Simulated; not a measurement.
# Ge2Au, r2SCAN: a self-consistent calculation at fixed positions

Program: an electronic-structure code (development build), plane waves with its own PAW datasets. The cell is a known structure type with other elements put in, at an estimated volume. It was generated, and needn't be a real material.

## Input

Lengths are in Å, energies in eV and positions fractional. Keys for the starting density, mixing and convergence are left out.

```yaml
crystal:
  lattice:
    - [3.787955, 0.0, 0.0]
    - [-1.893978, 3.280466, 0.0]
    - [0.0, 0.0, 4.24637]
  atoms:
    - { symbol: Ge, position: [0.3333, 0.6667, 0.5] }
    - { symbol: Ge, position: [0.6666, 0.3333, 0.5] }
    - { symbol: Au, position: [0.0, 0.0, 0.0] }
kpoints:
  mp_grid: { grid: [6, 6, 4], shift: [0.0, 0.0, 0.0] }
magnetization:
  spin_polarized: false
scf:
  occupations: { method: fermi_dirac }
  lower_state_search: "off"
hamiltonian:
  pseudopotentials: { kind: paw }
  xc: r2scan
basis:
  ecutwfc: 500
```

## Result

- Free energy: -21766.6234 eV per cell, -7255.5411 eV per atom (its zero depends on the PAW datasets)
- Energy extrapolated to zero smearing: -21766.6012 eV per cell
- Valence electrons: 47
- k-points at the start of the run: 39
- Spin: not polarised

Electrons near each atom are the smooth valence density's integral over a sphere (radii in Å: Ge 1.40, Au 1.40). The spheres may overlap, only waves up to 11 Å⁻¹ are summed, and the values aren't ionic charges.

| Atom | Electrons |
|---|---|
| Ge 1 | 13.58 |
| Ge 2 | 13.58 |
| Au 3 | 17.82 |

Long-wave Fourier components of the smooth valence density, as its integral over the cell times exp(-iG·r), in electrons:

| h k l | d, Å | Re | Im |
|---|---|---|---|
| 0 0 1 | 4.246 | -7.86 | 0.00 |
| 0 1 0 | 3.280 | 2.49 | 0.00 |
| 1 -1 0 | 3.280 | 2.49 | 0.00 |
| 1 0 0 | 3.280 | 2.49 | 0.00 |
| 0 1 1 | 2.596 | 19.1 | 0.00 |
| 0 1 -1 | 2.596 | 19.1 | 0.00 |
| 1 0 1 | 2.596 | 19.1 | 0.00 |
| 1 0 -1 | 2.596 | 19.1 | 0.00 |
| 1 -1 1 | 2.596 | 19.1 | 0.00 |
| 1 -1 -1 | 2.596 | 19.1 | 0.00 |
| 0 0 2 | 2.123 | 23.3 | 0.00 |
| 1 1 0 | 1.894 | 20.2 | 0.00 |
| 1 -2 0 | 1.894 | 20.2 | 0.00 |
| 2 -1 0 | 1.894 | 20.2 | 0.01 |

This state isn't known to be the ground state.
